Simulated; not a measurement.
# I2CH2RhF6O2, a composed functional: a self-consistent calculation at fixed positions

Program: an electronic-structure code (development build), plane waves with its own PAW datasets. The cell is a stack of two films. It was generated, and needn't be a real material.

## Input

Lengths are in Å, energies in eV and positions fractional. Keys for the starting density, mixing and convergence are left out.

```yaml
crystal:
  lattice:
    - [4.530188, -0.049121, -0.043212]
    - [1.234848, -7.082049, 0.081797]
    - [-0.07319, -0.100961, 7.870675]
  atoms:
    - { symbol: I, position: [0.609548, 0.745638, 0.099779] }
    - { symbol: I, position: [0.740897, 0.248664, 0.220441] }
    - { symbol: C, position: [0.558348, 0.454713, 0.040167] }
    - { symbol: H, position: [0.316168, 0.45131, 0.055783] }
    - { symbol: H, position: [0.185308, 0.578364, 0.384177] }
    - { symbol: Rh, position: [0.764447, 0.544553, 0.80033] }
    - { symbol: F, position: [0.812191, 0.019567, 0.592971] }
    - { symbol: F, position: [0.616358, 0.613209, 0.556382] }
    - { symbol: O, position: [0.301892, 0.125704, 0.810266] }
    - { symbol: O, position: [0.224138, 0.004097, 0.790107] }
    - { symbol: F, position: [0.970643, 0.350766, 0.704208] }
    - { symbol: F, position: [0.545596, 0.763555, 0.890664] }
    - { symbol: F, position: [0.048384, 0.677127, 0.739884] }
    - { symbol: F, position: [0.499597, 0.439259, 0.861241] }
kpoints:
  mp_grid: { grid: [4, 3, 3], shift: [0.5, 0.5, 0.5] }
magnetization:
  spin_polarized: false
scf:
  occupations: { method: fermi_dirac }
  lower_state_search: "off"
hamiltonian:
  pseudopotentials: { kind: paw }
  xc: { exchange: slater, correlation: pbe }
basis:
  ecutwfc: 420
```

## Result

- Free energy: -26858.8729 eV per cell, -1918.4909 eV per atom (its zero depends on the PAW datasets)
- Energy extrapolated to zero smearing: -26858.6728 eV per cell
- Valence electrons: 111
- k-points at the start of the run: 18
- Spin: not polarised

Electrons near each atom are the smooth valence density's integral over a sphere (radii in Å: I 1.40, C 1.06, H 0.66, Rh 1.40, F 0.96, O 0.95). The spheres may overlap, only waves up to 11 Å⁻¹ are summed, and the values aren't ionic charges.

| Atom | Electrons |
|---|---|
| I 1 | 15.94 |
| I 2 | 15.06 |
| C 3 | 4.32 |
| H 4 | 0.83 |
| H 5 | 0.33 |
| Rh 6 | 18.76 |
| F 7 | 6.47 |
| F 8 | 6.53 |
| O 9 | 6.60 |
| O 10 | 6.58 |
| F 11 | 6.75 |
| F 12 | 7.02 |
| F 13 | 6.71 |
| F 14 | 7.14 |

Long-wave Fourier components of the smooth valence density, as its integral over the cell times exp(-iG·r), in electrons:

| h k l | d, Å | Re | Im |
|---|---|---|---|
| 0 0 1 | 7.868 | 22.1 | 28.2 |
| 0 1 0 | 7.066 | -21.5 | 7.60 |
| 0 1 1 | 5.327 | -18.0 | -3.44 |
| 0 1 -1 | 5.190 | 1.83 | 19.7 |
| 1 0 0 | 4.454 | -15.1 | 35.6 |
| 1 1 0 | 4.123 | 3.20 | -30.1 |
| 0 0 2 | 3.934 | -26.0 | -6.49 |
| 1 0 -1 | 3.915 | -26.5 | -7.41 |
| 1 0 1 | 3.838 | -10.4 | 12.9 |
| 1 1 -1 | 3.661 | -17.3 | 0.90 |
| 1 1 1 | 3.643 | 8.58 | -27.0 |
| 0 2 0 | 3.533 | -5.40 | -11.9 |
| 1 -1 0 | 3.491 | 8.65 | -4.18 |
| 0 1 2 | 3.476 | 8.01 | 9.81 |

This state isn't known to be the ground state.
